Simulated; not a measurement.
# Li2Ti4O8, PBE: a self-consistent calculation at fixed positions

Program: an electronic-structure code (development build), plane waves with its own PAW datasets. The cell matches entry 1001100 of the Crystallography Open Database, at 1.016 times its volume per atom.

## Input

Lengths are in Å, energies in eV and positions fractional. Keys for the starting density, mixing and convergence are left out.

```yaml
crystal:
  lattice:
    - [0.0, 4.217671, 4.217671]
    - [4.217671, 0.0, 4.217671]
    - [4.217671, 4.217671, 0.0]
  atoms:
    - { symbol: Li, position: [0.0, 0.0, 0.0] }
    - { symbol: Li, position: [0.25, 0.25, 0.25] }
    - { symbol: Ti, position: [0.625, 0.625, 0.625] }
    - { symbol: Ti, position: [0.125, 0.625, 0.625] }
    - { symbol: Ti, position: [0.625, 0.625, 0.125] }
    - { symbol: Ti, position: [0.625, 0.125, 0.625] }
    - { symbol: O, position: [0.39, 0.39, 0.39] }
    - { symbol: O, position: [0.42, 0.86, 0.86] }
    - { symbol: O, position: [0.39, 0.39, 0.83] }
    - { symbol: O, position: [0.86, 0.42, 0.86] }
    - { symbol: O, position: [0.83, 0.39, 0.39] }
    - { symbol: O, position: [0.86, 0.86, 0.86] }
    - { symbol: O, position: [0.39, 0.83, 0.39] }
    - { symbol: O, position: [0.86, 0.86, 0.42] }
kpoints:
  mp_grid: { grid: [4, 4, 4], shift: [0.0, 0.0, 0.0] }
magnetization:
  spin_polarized: false
scf:
  occupations: { method: fermi_dirac }
  lower_state_search: "off"
hamiltonian:
  pseudopotentials: { kind: paw }
  xc: pbe
basis:
  ecutwfc: 420
```

## Result

- Free energy: -14967.7442 eV per cell, -1069.1246 eV per atom (its zero depends on the PAW datasets)
- Energy extrapolated to zero smearing: -14967.6586 eV per cell
- Valence electrons: 102
- k-points at the start of the run: 8
- Spin: not polarised

Electrons near each atom are the smooth valence density's integral over a sphere (radii in Å: Li 1.40, Ti 1.40, O 0.95). The spheres may overlap, only waves up to 11 Å⁻¹ are summed, and the values aren't ionic charges.

| Atom | Electrons |
|---|---|
| Li 1 | 3.16 |
| Li 2 | 3.16 |
| Ti 3 | 11.90 |
| Ti 4 | 11.90 |
| Ti 5 | 11.90 |
| Ti 6 | 11.90 |
| O 7 | 5.77 |
| O 8 | 5.77 |
| O 9 | 5.77 |
| O 10 | 5.77 |
| O 11 | 5.77 |
| O 12 | 5.77 |
| O 13 | 5.77 |
| O 14 | 5.77 |

Long-wave Fourier components of the smooth valence density, as its integral over the cell times exp(-iG·r), in electrons:

| h k l | d, Å | Re | Im |
|---|---|---|---|
| 0 0 1 | 4.870 | -15.4 | 15.4 |
| 0 1 0 | 4.870 | -15.4 | 15.4 |
| 1 0 0 | 4.870 | -15.4 | 15.4 |
| 1 1 1 | 4.870 | -15.4 | -15.4 |
| 0 1 -1 | 2.982 | 4.98 | 0.00 |
| 1 0 -1 | 2.982 | 4.98 | 0.00 |
| 1 1 2 | 2.982 | 4.98 | 0.00 |
| 1 -1 0 | 2.982 | 4.98 | 0.00 |
| 1 2 1 | 2.982 | 4.98 | 0.00 |
| 2 1 1 | 2.982 | 4.98 | 0.00 |
| 0 1 2 | 2.543 | 9.47 | 9.47 |
| 0 2 1 | 2.543 | 9.47 | 9.47 |
| 1 0 2 | 2.543 | 9.47 | 9.47 |
| 1 1 -1 | 2.543 | 9.47 | -9.47 |

This state isn't known to be the ground state.
